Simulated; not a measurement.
# Se8Os2Sc3Ti, PBE: a self-consistent calculation at fixed positions

Program: an electronic-structure code (development build), plane waves with its own PAW datasets. The cell is a known structure type with other elements put in, at an estimated volume. It was generated, and needn't be a real material.

## Input

Lengths are in Å, energies in eV and positions fractional. Keys for the starting density, mixing and convergence are left out.

```yaml
crystal:
  lattice:
    - [7.886522, 0.0, 0.0]
    - [-3.943261, 6.829929, 0.0]
    - [0.0, 0.0, 6.356226]
  atoms:
    - { symbol: Se, position: [0.33333, 0.66667, 0.76685] }
    - { symbol: Se, position: [0.66667, 0.33333, 0.23315] }
    - { symbol: Se, position: [0.65026, 0.82513, 0.23565] }
    - { symbol: Se, position: [0.17487, 0.82513, 0.23565] }
    - { symbol: Se, position: [0.17487, 0.34974, 0.23565] }
    - { symbol: Se, position: [0.82513, 0.65026, 0.76435] }
    - { symbol: Se, position: [0.82513, 0.17487, 0.76435] }
    - { symbol: Se, position: [0.34974, 0.17487, 0.76435] }
    - { symbol: Os, position: [0.33333, 0.66667, 0.39265] }
    - { symbol: Os, position: [0.66667, 0.33333, 0.60735] }
    - { symbol: Sc, position: [0.5, 0.0, 0.0] }
    - { symbol: Sc, position: [0.0, 0.5, 0.0] }
    - { symbol: Sc, position: [0.5, 0.5, 0.0] }
    - { symbol: Ti, position: [0.0, 0.0, 0.5] }
kpoints:
  mp_grid: { grid: [3, 3, 3], shift: [0.0, 0.0, 0.0] }
magnetization:
  spin_polarized: false
scf:
  occupations: { method: fermi_dirac }
  lower_state_search: "off"
hamiltonian:
  pseudopotentials: { kind: paw }
  xc: pbe
basis:
  ecutwfc: 420
```

## Result

- Free energy: -75438.5924 eV per cell, -5388.4709 eV per atom (its zero depends on the PAW datasets)
- Energy extrapolated to zero smearing: -75438.3582 eV per cell
- Valence electrons: 205
- k-points at the start of the run: 7
- Spin: not polarised

Electrons near each atom are the smooth valence density's integral over a sphere (radii in Å: Se 1.40, Os 1.40, Sc 1.40, Ti 1.40). The spheres may overlap, only waves up to 11 Å⁻¹ are summed, and the values aren't ionic charges.

| Atom | Electrons |
|---|---|
| Se 1 | 15.23 |
| Se 2 | 15.23 |
| Se 3 | 15.17 |
| Se 4 | 15.17 |
| Se 5 | 15.17 |
| Se 6 | 15.17 |
| Se 7 | 15.17 |
| Se 8 | 15.17 |
| Os 9 | 14.94 |
| Os 10 | 14.94 |
| Sc 11 | 9.61 |
| Sc 12 | 9.61 |
| Sc 13 | 9.61 |
| Ti 14 | 10.39 |

Long-wave Fourier components of the smooth valence density, as its integral over the cell times exp(-iG·r), in electrons:

| h k l | d, Å | Re | Im |
|---|---|---|---|
| 1 0 0 | 6.830 | -18.4 | 0.00 |
| 1 -1 0 | 6.830 | -18.4 | 0.00 |
| 0 1 0 | 6.830 | -18.4 | 0.00 |
| 0 0 1 | 6.356 | 6.99 | 0.00 |
| 1 0 1 | 4.653 | -24.8 | 0.00 |
| 1 0 -1 | 4.653 | 7.63 | 0.00 |
| 0 1 1 | 4.653 | 7.63 | 0.00 |
| 0 1 -1 | 4.653 | -24.8 | 0.00 |
| 1 -1 1 | 4.653 | 7.63 | 0.00 |
| 1 -1 -1 | 4.653 | -24.8 | 0.00 |
| 1 1 0 | 3.943 | 24.1 | 0.00 |
| 2 -1 0 | 3.943 | 24.1 | 0.00 |
| 1 -2 0 | 3.943 | 24.1 | 0.00 |
| 2 0 0 | 3.415 | -28.2 | 0.00 |

This state isn't known to be the ground state.
